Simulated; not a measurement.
# SH, r2SCAN: a self-consistent calculation at fixed positions

Program: an electronic-structure code (development build), plane waves with its own PAW datasets. The system is an isolated atom, molecule or cluster in a periodic box.

## Input

Lengths are in Å, energies in eV and positions fractional. Keys for the starting density, mixing and convergence are left out.

```yaml
crystal:
  lattice:
    - [9.539483, 0.0, 0.0]
    - [0.0, 9.752729, 0.0]
    - [0.0, 0.0, 9.215128]
  atoms:
    - { symbol: S, position: [0.458780093, 0.452189294, 0.53196518], spin: 1.0 }
    - { symbol: H, position: [0.541219907, 0.547810706, 0.46803482] }
kpoints:
  mp_grid: { grid: [1, 1, 1], shift: [0.0, 0.0, 0.0] }
magnetization:
  spin_polarized: true
scf:
  occupations: { method: gaussian, width: 0.1418 }
hamiltonian:
  pseudopotentials: { kind: paw }
  xc: r2scan
basis:
  ecutwfc: 500
```

## Result

- Free energy: -920.3152 eV per cell, -460.1576 eV per atom (its zero depends on the PAW datasets)
- Energy extrapolated to zero smearing: -920.3152 eV per cell
- Valence electrons: 7
- k-points at the start of the run: 1
- Spin: collinear
- Total spin moment of the cell: about 1.0 μB

Electrons near each atom are the smooth valence density's integral over a sphere (radii in Å: S 1.32, H 0.66). The spheres may overlap, only waves up to 11 Å⁻¹ are summed, and the values aren't ionic charges. The spin moments are the program's own, from other spheres that don't overlap.

| Atom | Electrons | Spin moment, μB |
|---|---|---|
| S 1 | 5.16 | 0.13 |
| H 2 | 0.75 | -0.01 |

Long-wave Fourier components of the smooth valence density, as its integral over the cell times exp(-iG·r), in electrons:

| h k l | d, Å | Re | Im |
|---|---|---|---|
| 0 1 0 | 9.753 | -6.21 | -1.42 |
| 1 0 0 | 9.540 | -6.21 | -1.21 |
| 0 0 1 | 9.215 | -6.26 | 0.94 |
| 1 1 0 | 6.820 | 5.08 | 2.31 |
| 1 -1 0 | 6.820 | 5.93 | -0.18 |
| 0 1 1 | 6.698 | 5.94 | 0.43 |
| 0 1 -1 | 6.698 | 5.19 | 2.06 |
| 1 0 1 | 6.628 | 5.76 | 0.24 |
| 1 0 -1 | 6.628 | 5.36 | 1.93 |
| 1 1 1 | 5.482 | -5.08 | -1.36 |
| 1 1 -1 | 5.482 | -4.03 | -2.73 |
| 1 -1 1 | 5.482 | -5.17 | 0.91 |
| 1 -1 -1 | 5.482 | -5.49 | -0.63 |
| 0 2 0 | 4.876 | 4.32 | 2.08 |

This state isn't known to be the ground state.
